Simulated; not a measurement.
# NLi3, a composed functional: a self-consistent calculation at fixed positions

Program: an electronic-structure code (development build), plane waves with its own PAW datasets. The cell matches entry 1544904 of the Crystallography Open Database, at 1.045 times its volume per atom.

## Input

Lengths are in Å, energies in eV and positions fractional. Keys for the starting density, mixing and convergence are left out.

```yaml
crystal:
  lattice:
    - [1.853046, 3.209565, 0.0]
    - [-1.853046, 3.209565, 0.0]
    - [0.0, 0.0, 3.923262]
  atoms:
    - { symbol: "N", position: [0.0, 0.0, 0.0] }
    - { symbol: Li, position: [0.0, 0.0, 0.5] }
    - { symbol: Li, position: [0.33333, 0.33334, 0.0] }
    - { symbol: Li, position: [0.66667, 0.66666, 0.0] }
kpoints:
  mp_grid: { grid: [6, 6, 5], shift: [0.0, 0.0, 0.0] }
magnetization:
  spin_polarized: false
scf:
  occupations: { method: fermi_dirac }
  lower_state_search: "off"
hamiltonian:
  pseudopotentials: { kind: paw }
  xc: { exchange: rpw86, correlation: vwn5 }
basis:
  ecutwfc: 420
```

## Result

- Free energy: -1023.7307 eV per cell, -255.9327 eV per atom (its zero depends on the PAW datasets)
- Energy extrapolated to zero smearing: -1023.7307 eV per cell
- Valence electrons: 14
- k-points at the start of the run: 21
- Spin: not polarised

Electrons near each atom are the smooth valence density's integral over a sphere (radii in Å: N 1.02, Li 1.40). The spheres may overlap, only waves up to 11 Å⁻¹ are summed, and the values aren't ionic charges.

| Atom | Electrons |
|---|---|
| N 1 | 4.80 |
| Li 2 | 3.23 |
| Li 3 | 3.18 |
| Li 4 | 3.18 |

Long-wave Fourier components of the smooth valence density, as its integral over the cell times exp(-iG·r), in electrons:

| h k l | d, Å | Re | Im |
|---|---|---|---|
| 0 0 1 | 3.923 | 6.62 | 0.00 |
| 0 1 0 | 3.210 | 3.89 | 0.00 |
| 1 0 0 | 3.210 | 3.89 | 0.00 |
| 1 1 0 | 3.210 | 3.89 | 0.00 |
| 0 1 1 | 2.484 | -0.52 | 0.00 |
| 0 1 -1 | 2.484 | -0.52 | 0.00 |
| 1 0 1 | 2.484 | -0.52 | 0.00 |
| 1 0 -1 | 2.484 | -0.52 | 0.00 |
| 1 1 1 | 2.484 | -0.52 | 0.00 |
| 1 1 -1 | 2.484 | -0.52 | 0.00 |
| 0 0 2 | 1.962 | 6.36 | 0.00 |
| 1 -1 0 | 1.853 | 5.98 | 0.00 |
| 1 2 0 | 1.853 | 5.98 | 0.00 |
| 2 1 0 | 1.853 | 5.98 | 0.00 |

This state isn't known to be the ground state.
